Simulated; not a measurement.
# F11Hf2VNa, r2SCAN: a self-consistent calculation at fixed positions

Program: an electronic-structure code (development build), plane waves with its own PAW datasets. The cell is disordered. It was generated, and needn't be a real material.

## Input

Lengths are in Å, energies in eV and positions fractional. Keys for the starting density, mixing and convergence are left out.

```yaml
crystal:
  lattice:
    - [5.396454, -1.77159, 1.043546]
    - [-0.247735, 6.000678, -0.470286]
    - [0.813608, 0.393476, 7.126826]
  atoms:
    - { symbol: F, position: [0.870585, 0.097182, 0.645575] }
    - { symbol: F, position: [0.312286, 0.62353, 0.606827] }
    - { symbol: Hf, position: [0.713962, 0.207245, 0.059684] }
    - { symbol: Hf, position: [0.387576, 0.20518, 0.554804] }
    - { symbol: V, position: [0.003781, 0.62747, 0.411808] }
    - { symbol: F, position: [0.815948, 0.815502, 0.204864] }
    - { symbol: F, position: [0.20438, 0.948707, 0.132312] }
    - { symbol: F, position: [0.62191, 0.883325, 0.526564] }
    - { symbol: F, position: [0.1386, 0.787828, 0.77657] }
    - { symbol: F, position: [0.01755, 0.673122, 0.03578] }
    - { symbol: F, position: [0.468124, 0.712303, 0.21498] }
    - { symbol: F, position: [0.14061, 0.093153, 0.936304] }
    - { symbol: Na, position: [0.63585, 0.674036, 0.839859] }
    - { symbol: F, position: [0.148276, 0.270106, 0.295386] }
    - { symbol: F, position: [0.184594, 0.477441, 0.093403] }
kpoints:
  mp_grid: { grid: [4, 3, 3], shift: [0.5, 0.0, 0.0] }
magnetization:
  spin_polarized: false
scf:
  occupations: { method: fermi_dirac }
  lower_state_search: "off"
hamiltonian:
  pseudopotentials: { kind: paw }
  xc: r2scan
basis:
  ecutwfc: 500
```

## Result

- Free energy: -44754.8238 eV per cell, -2983.6549 eV per atom (its zero depends on the PAW datasets)
- Energy extrapolated to zero smearing: -44754.5867 eV per cell
- Valence electrons: 151
- k-points at the start of the run: 18
- Spin: not polarised

Electrons near each atom are the smooth valence density's integral over a sphere (radii in Å: F 0.96, Hf 1.40, V 1.40, Na 1.40). The spheres may overlap, only waves up to 11 Å⁻¹ are summed, and the values aren't ionic charges.

| Atom | Electrons |
|---|---|
| F 1 | 6.61 |
| F 2 | 6.61 |
| Hf 3 | 23.16 |
| Hf 4 | 23.19 |
| V 5 | 11.19 |
| F 6 | 6.56 |
| F 7 | 6.61 |
| F 8 | 6.59 |
| F 9 | 6.61 |
| F 10 | 6.58 |
| F 11 | 6.59 |
| F 12 | 6.61 |
| Na 13 | 8.16 |
| F 14 | 6.59 |
| F 15 | 6.59 |

Long-wave Fourier components of the smooth valence density, as its integral over the cell times exp(-iG·r), in electrons:

| h k l | d, Å | Re | Im |
|---|---|---|---|
| 0 0 1 | 6.900 | 3.62 | -9.62 |
| 0 1 0 | 5.608 | 10.5 | -7.28 |
| 1 0 0 | 5.181 | 0.64 | -7.56 |
| 1 0 1 | 4.836 | 20.2 | 9.97 |
| 1 -1 0 | 4.769 | -6.15 | -6.82 |
| 0 1 1 | 4.524 | 1.19 | 6.63 |
| 1 -1 1 | 4.326 | -9.46 | 13.7 |
| 0 1 -1 | 4.198 | 1.32 | -4.71 |
| 1 0 -1 | 3.682 | 10.3 | 27.3 |
| 1 -1 -1 | 3.615 | -18.6 | -5.26 |
| 0 0 2 | 3.450 | 24.3 | -33.3 |
| 1 0 2 | 3.328 | -9.08 | 18.1 |
| 1 1 0 | 3.260 | -4.67 | 20.1 |
| 1 1 1 | 3.233 | 32.7 | -2.92 |

This state isn't known to be the ground state.
